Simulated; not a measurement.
# AuAg, r2SCAN with spin-orbit coupling: a self-consistent calculation at fixed positions

Program: an electronic-structure code (development build), plane waves with its own PAW datasets. The cell is a known structure type with other elements put in, at an estimated volume. It was generated, and needn't be a real material.

## Input

Lengths are in Å, energies in eV and positions fractional. Keys for the starting density, mixing and convergence are left out.

```yaml
crystal:
  lattice:
    - [3.248528, 0.0, 0.0]
    - [0.0, 3.248528, 0.0]
    - [0.0, 0.0, 3.248528]
  atoms:
    - { symbol: Au, position: [0.5, 0.5, 0.5] }
    - { symbol: Ag, position: [0.0, 0.0, 0.0] }
kpoints:
  mp_grid: { grid: [6, 6, 6], shift: [0.5, 0.5, 0.5] }
magnetization:
  noncollinear: true
  spin_orbit: true
scf:
  occupations: { method: fermi_dirac }
hamiltonian:
  pseudopotentials: { kind: paw_fr }
  xc: r2scan
basis:
  ecutwfc: 500
```

## Result

- Free energy: -20734.8515 eV per cell, -10367.4257 eV per atom (its zero depends on the PAW datasets)
- Energy extrapolated to zero smearing: -20734.8409 eV per cell
- Valence electrons: 38
- k-points at the start of the run: 10
- Spin: spinor wavefunctions, with every site's spin moment under 0.01 μB

Electrons near each atom are the smooth valence density's integral over a sphere (radii in Å: Au 1.40, Ag 1.40). The spheres may overlap, only waves up to 11 Å⁻¹ are summed, and the values aren't ionic charges.

| Atom | Electrons |
|---|---|
| Au 1 | 17.88 |
| Ag 2 | 18.16 |

Long-wave Fourier components of the smooth valence density, as the integral over the cell of the density times exp(-iG·r), in electrons:

| h k l | d, Å | Re | Im |
|---|---|---|---|
| 0 0 1 | 3.248 | 0.81 | 0.00 |
| 0 1 0 | 3.248 | 0.81 | 0.00 |
| 1 0 0 | 3.248 | 0.81 | 0.00 |
| 0 1 1 | 2.297 | 18.7 | 0.00 |
| 0 1 -1 | 2.297 | 18.7 | 0.00 |
| 1 0 1 | 2.297 | 18.7 | 0.00 |
| 1 0 -1 | 2.297 | 18.7 | 0.00 |
| 1 1 0 | 2.297 | 18.7 | 0.00 |
| 1 -1 0 | 2.297 | 18.7 | 0.00 |
| 1 1 1 | 1.875 | 1.35 | 0.00 |
| 1 1 -1 | 1.875 | 1.35 | 0.00 |
| 1 -1 1 | 1.875 | 1.35 | 0.00 |
| 1 -1 -1 | 1.875 | 1.35 | 0.00 |
| 0 0 2 | 1.624 | 10.6 | 0.00 |

This state isn't known to be the ground state.
